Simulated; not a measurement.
# In4Li4, PBE: a self-consistent calculation at fixed positions

Program: an electronic-structure code (development build), plane waves with its own PAW datasets. The cell is a slab in vacuum. It was generated, and needn't be a real material.

## Input

Lengths are in Å, energies in eV and positions fractional. Keys for the starting density, mixing and convergence are left out.

```yaml
crystal:
  lattice:
    - [4.775292, 0.0, 0.0]
    - [2.609694, -4.294942, 0.0]
    - [0.0, 0.0, 19.615673]
  atoms:
    - { symbol: In, position: [0.24988, 0.190182, 0.125379] }
    - { symbol: In, position: [0.59161, 0.497287, 0.318837] }
    - { symbol: In, position: [0.565248, 0.549644, 0.186633] }
    - { symbol: In, position: [0.95028, 0.834699, 0.38326] }
    - { symbol: Li, position: [0.556066, 0.541322, 0.01754] }
    - { symbol: Li, position: [0.927125, 0.846562, 0.227266] }
    - { symbol: Li, position: [0.877976, 0.892364, 0.077429] }
    - { symbol: Li, position: [0.275402, 0.204971, 0.279587] }
kpoints:
  mp_grid: { grid: [5, 4, 1], shift: [0.5, 0.5, 0.0] }
magnetization:
  spin_polarized: false
scf:
  occupations: { method: fermi_dirac, width: 0.0294 }
  lower_state_search: "off"
hamiltonian:
  pseudopotentials: { kind: paw }
  xc: pbe
basis:
  ecutwfc: 420
```

## Result

- Free energy: -23209.9533 eV per cell, -2901.2442 eV per atom (its zero depends on the PAW datasets)
- Energy extrapolated to zero smearing: -23209.9453 eV per cell
- Valence electrons: 64
- k-points at the start of the run: 10
- Spin: not polarised

Electrons near each atom are the smooth valence density's integral over a sphere (radii in Å: In 1.40, Li 1.40). The spheres may overlap, only waves up to 11 Å⁻¹ are summed, and the values aren't ionic charges.

| Atom | Electrons |
|---|---|
| In 1 | 11.44 |
| In 2 | 11.56 |
| In 3 | 11.54 |
| In 4 | 11.34 |
| Li 5 | 2.29 |
| Li 6 | 2.63 |
| Li 7 | 2.53 |
| Li 8 | 2.61 |

Long-wave Fourier components of the smooth valence density, as its integral over the cell times exp(-iG·r), in electrons:

| h k l | d, Å | Re | Im |
|---|---|---|---|
| 0 0 1 | 19.616 | 4.48 | -48.6 |
| 0 0 2 | 9.808 | -16.3 | -2.25 |
| 0 0 3 | 6.539 | 1.93 | -8.87 |
| 0 0 4 | 4.904 | -17.4 | -1.28 |
| 0 1 0 | 4.295 | -8.91 | 3.60 |
| 1 1 0 | 4.264 | 8.62 | -2.85 |
| 0 1 1 | 4.196 | 1.13 | 0.15 |
| 0 1 -1 | 4.196 | -3.15 | -17.9 |
| 1 1 1 | 4.167 | -10.1 | -16.2 |
| 1 1 -1 | 4.167 | -2.15 | -1.02 |
| 1 0 0 | 4.081 | -6.44 | 3.27 |
| 1 0 1 | 3.995 | -3.81 | 0.09 |
| 1 0 -1 | 3.995 | -9.73 | -14.0 |
| 0 1 2 | 3.934 | -1.93 | -0.14 |

This state isn't known to be the ground state.
